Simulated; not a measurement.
# N2Br2H8, r2SCAN: a self-consistent calculation at fixed positions

Program: an electronic-structure code (development build), plane waves with its own PAW datasets. The cell is a slab in vacuum. It was generated, and needn't be a real material.

## Input

Lengths are in Å, energies in eV and positions fractional. Keys for the starting density, mixing and convergence are left out.

```yaml
crystal:
  lattice:
    - [5.896825, 0.0, 0.0]
    - [0.009016, 4.195434, 0.0]
    - [0.0, 0.0, 15.253959]
  atoms:
    - { symbol: "N", position: [0.999308, 0.009749, 0.164503] }
    - { symbol: "N", position: [0.49922, 0.018767, 0.362217] }
    - { symbol: Br, position: [0.506251, 0.478846, 0.159522] }
    - { symbol: Br, position: [0.02495, 0.52283, 0.358269] }
    - { symbol: H, position: [0.14334, 0.130755, 0.161606] }
    - { symbol: H, position: [0.505521, 0.165355, 0.302002] }
    - { symbol: H, position: [0.836744, 0.151787, 0.168359] }
    - { symbol: H, position: [0.505642, 0.147512, 0.032039] }
    - { symbol: H, position: [0.358957, 0.861192, 0.356812] }
    - { symbol: H, position: [0.996394, 0.84366, 0.112427] }
    - { symbol: H, position: [0.647157, 0.866844, 0.365917] }
    - { symbol: H, position: [0.989547, 0.858463, 0.223267] }
kpoints:
  mp_grid: { grid: [3, 4, 1], shift: [0.5, 0.5, 0.0] }
magnetization:
  spin_polarized: false
scf:
  occupations: { method: fermi_dirac }
  lower_state_search: "off"
hamiltonian:
  pseudopotentials: { kind: paw }
  xc: r2scan
basis:
  ecutwfc: 500
```

## Result

- Free energy: -6483.2942 eV per cell, -540.2745 eV per atom (its zero depends on the PAW datasets)
- Energy extrapolated to zero smearing: -6483.1933 eV per cell
- Valence electrons: 32
- k-points at the start of the run: 6
- Spin: not polarised

Electrons near each atom are the smooth valence density's integral over a sphere (radii in Å: N 1.02, Br 1.40, H 0.66). The spheres may overlap, only waves up to 11 Å⁻¹ are summed, and the values aren't ionic charges.

| Atom | Electrons |
|---|---|
| N 1 | 5.52 |
| N 2 | 5.20 |
| Br 3 | 5.93 |
| Br 4 | 5.95 |
| H 5 | 0.99 |
| H 6 | 0.81 |
| H 7 | 0.75 |
| H 8 | 0.43 |
| H 9 | 0.88 |
| H 10 | 0.87 |
| H 11 | 0.84 |
| H 12 | 0.79 |

Long-wave Fourier components of the smooth valence density, as its integral over the cell times exp(-iG·r), in electrons:

| h k l | d, Å | Re | Im |
|---|---|---|---|
| 0 0 1 | 15.254 | -0.24 | -24.8 |
| 0 0 2 | 7.627 | -8.50 | 0.42 |
| 1 0 0 | 5.897 | -0.43 | -0.47 |
| 1 0 1 | 5.500 | -0.30 | 0.39 |
| 1 0 -1 | 5.500 | 0.39 | 1.02 |
| 0 0 3 | 5.085 | -0.65 | -6.38 |
| 1 0 2 | 4.665 | -0.36 | -1.43 |
| 1 0 -2 | 4.665 | -2.36 | 1.52 |
| 0 1 0 | 4.195 | 2.73 | -0.89 |
| 0 1 1 | 4.045 | -0.23 | -3.62 |
| 0 1 -1 | 4.045 | 0.81 | 0.60 |
| 1 0 3 | 3.851 | -3.18 | 0.40 |
| 1 0 -3 | 3.851 | -2.67 | -2.05 |
| 0 0 4 | 3.813 | -13.7 | 3.09 |

This state isn't known to be the ground state.
